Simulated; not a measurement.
# CY2, r2SCAN: a self-consistent calculation at fixed positions

Program: an electronic-structure code (development build), plane waves with its own PAW datasets. The cell is a slab in vacuum. It was generated, and needn't be a real material.

## Input

Lengths are in Å, energies in eV and positions fractional. Keys for the starting density, mixing and convergence are left out.

```yaml
crystal:
  lattice:
    - [6.32756, 0.0, 0.0]
    - [-1.004925, 3.482087, 0.0]
    - [0.0, 0.0, 14.99074]
  atoms:
    - { symbol: C, position: [0.986468, 0.069572, 0.023659] }
    - { symbol: "Y", position: [0.736773, 0.449994, 0.075564] }
    - { symbol: "Y", position: [0.148186, 0.136259, 0.18328] }
kpoints:
  mp_grid: { grid: [3, 5, 1], shift: [0.0, 0.5, 0.0] }
magnetization:
  spin_polarized: false
scf:
  occupations: { method: gaussian, width: 0.1149 }
  lower_state_search: "off"
hamiltonian:
  pseudopotentials: { kind: paw }
  xc: r2scan
basis:
  ecutwfc: 500
```

## Result

- Free energy: -7965.8920 eV per cell, -2655.2973 eV per atom (its zero depends on the PAW datasets)
- Energy extrapolated to zero smearing: -7965.8829 eV per cell
- Valence electrons: 26
- k-points at the start of the run: 8
- Spin: not polarised

Electrons near each atom are the smooth valence density's integral over a sphere (radii in Å: C 1.06, Y 1.40). The spheres may overlap, only waves up to 11 Å⁻¹ are summed, and the values aren't ionic charges.

| Atom | Electrons |
|---|---|
| C 1 | 3.30 |
| Y 2 | 8.79 |
| Y 3 | 8.75 |

Long-wave Fourier components of the smooth valence density, as its integral over the cell times exp(-iG·r), in electrons:

| h k l | d, Å | Re | Im |
|---|---|---|---|
| 0 0 1 | 14.991 | 17.7 | -15.0 |
| 0 0 2 | 7.495 | 2.82 | -15.8 |
| 1 0 0 | 6.079 | 8.37 | 2.03 |
| 1 0 1 | 5.634 | 3.07 | 0.12 |
| 1 0 -1 | 5.634 | 7.39 | 9.71 |
| 0 0 3 | 4.997 | -3.51 | -6.95 |
| 1 0 2 | 4.722 | 1.69 | 4.71 |
| 1 0 -2 | 4.722 | -1.76 | 12.6 |
| 1 0 3 | 3.860 | 7.15 | 6.64 |
| 1 0 -3 | 3.860 | -9.48 | 5.86 |
| 0 0 4 | 3.748 | -0.57 | -1.28 |
| 0 1 0 | 3.482 | 0.75 | -7.31 |
| 1 -1 0 | 3.464 | 6.78 | -4.70 |
| 0 1 1 | 3.392 | -5.75 | -5.69 |

This state isn't known to be the ground state.
